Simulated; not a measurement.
# Cs2F6Sb, a composed functional: a self-consistent calculation at fixed positions

Program: an electronic-structure code (development build), plane waves with its own PAW datasets. The cell is a known structure type with other elements put in, then strained and with its atoms displaced. It was generated, and needn't be a real material.

## Input

Lengths are in Å, energies in eV and positions fractional. Keys for the starting density, mixing and convergence are left out.

```yaml
crystal:
  lattice:
    - [6.069163, 0.093846, -0.005733]
    - [-2.953309, 5.237192, -0.043062]
    - [-0.004719, -0.043648, 4.943088]
  atoms:
    - { symbol: Cs, position: [0.315834, 0.707645, 0.700999] }
    - { symbol: Cs, position: [0.689541, 0.345451, 0.314929] }
    - { symbol: F, position: [0.161057, 0.828437, 0.13136] }
    - { symbol: F, position: [0.17246, 0.31431, 0.221983] }
    - { symbol: F, position: [0.692033, 0.846758, 0.212382] }
    - { symbol: F, position: [0.841363, 0.084527, 0.743495] }
    - { symbol: F, position: [0.302879, 0.186603, 0.803338] }
    - { symbol: F, position: [0.884393, 0.682376, 0.770304] }
    - { symbol: Sb, position: [0.053169, 0.007151, 0.068087] }
kpoints:
  mp_grid: { grid: [4, 4, 4], shift: [0.5, 0.5, 0.5] }
magnetization:
  spin_polarized: false
scf:
  occupations: { method: fermi_dirac }
  lower_state_search: "off"
hamiltonian:
  pseudopotentials: { kind: paw }
  xc: { exchange: slater, correlation: pbe }
basis:
  ecutwfc: 420
```

## Result

- Free energy: -21868.5694 eV per cell, -2429.8410 eV per atom (its zero depends on the PAW datasets)
- Energy extrapolated to zero smearing: -21868.5178 eV per cell
- Valence electrons: 75
- k-points at the start of the run: 32
- Spin: not polarised

Electrons near each atom are the smooth valence density's integral over a sphere (radii in Å: Cs 1.40, F 0.96, Sb 1.40). The spheres may overlap, only waves up to 11 Å⁻¹ are summed, and the values aren't ionic charges.

| Atom | Electrons |
|---|---|
| Cs 1 | 6.72 |
| Cs 2 | 6.67 |
| F 3 | 7.09 |
| F 4 | 6.77 |
| F 5 | 6.64 |
| F 6 | 6.61 |
| F 7 | 6.71 |
| F 8 | 6.65 |
| Sb 9 | 15.47 |

Long-wave Fourier components of the smooth valence density, as its integral over the cell times exp(-iG·r), in electrons:

| h k l | d, Å | Re | Im |
|---|---|---|---|
| 1 0 0 | 5.332 | 17.1 | -5.13 |
| 0 1 0 | 5.282 | 16.7 | 2.07 |
| 1 -1 0 | 5.192 | 15.1 | -3.67 |
| 0 0 1 | 4.942 | 16.2 | -2.75 |
| 1 0 -1 | 3.643 | 12.8 | -6.70 |
| 0 1 -1 | 3.641 | 14.0 | 3.64 |
| 1 0 1 | 3.607 | 10.2 | -8.96 |
| 1 -1 1 | 3.593 | 13.9 | -9.30 |
| 0 1 1 | 3.578 | 11.6 | 1.19 |
| 1 -1 -1 | 3.567 | 9.21 | -2.29 |
| 1 1 0 | 3.087 | 3.46 | 1.19 |
| 2 -1 0 | 3.034 | 2.83 | -6.65 |
| 1 -2 0 | 3.005 | 5.58 | 9.22 |
| 2 0 0 | 2.666 | -11.3 | -4.13 |

This state isn't known to be the ground state.
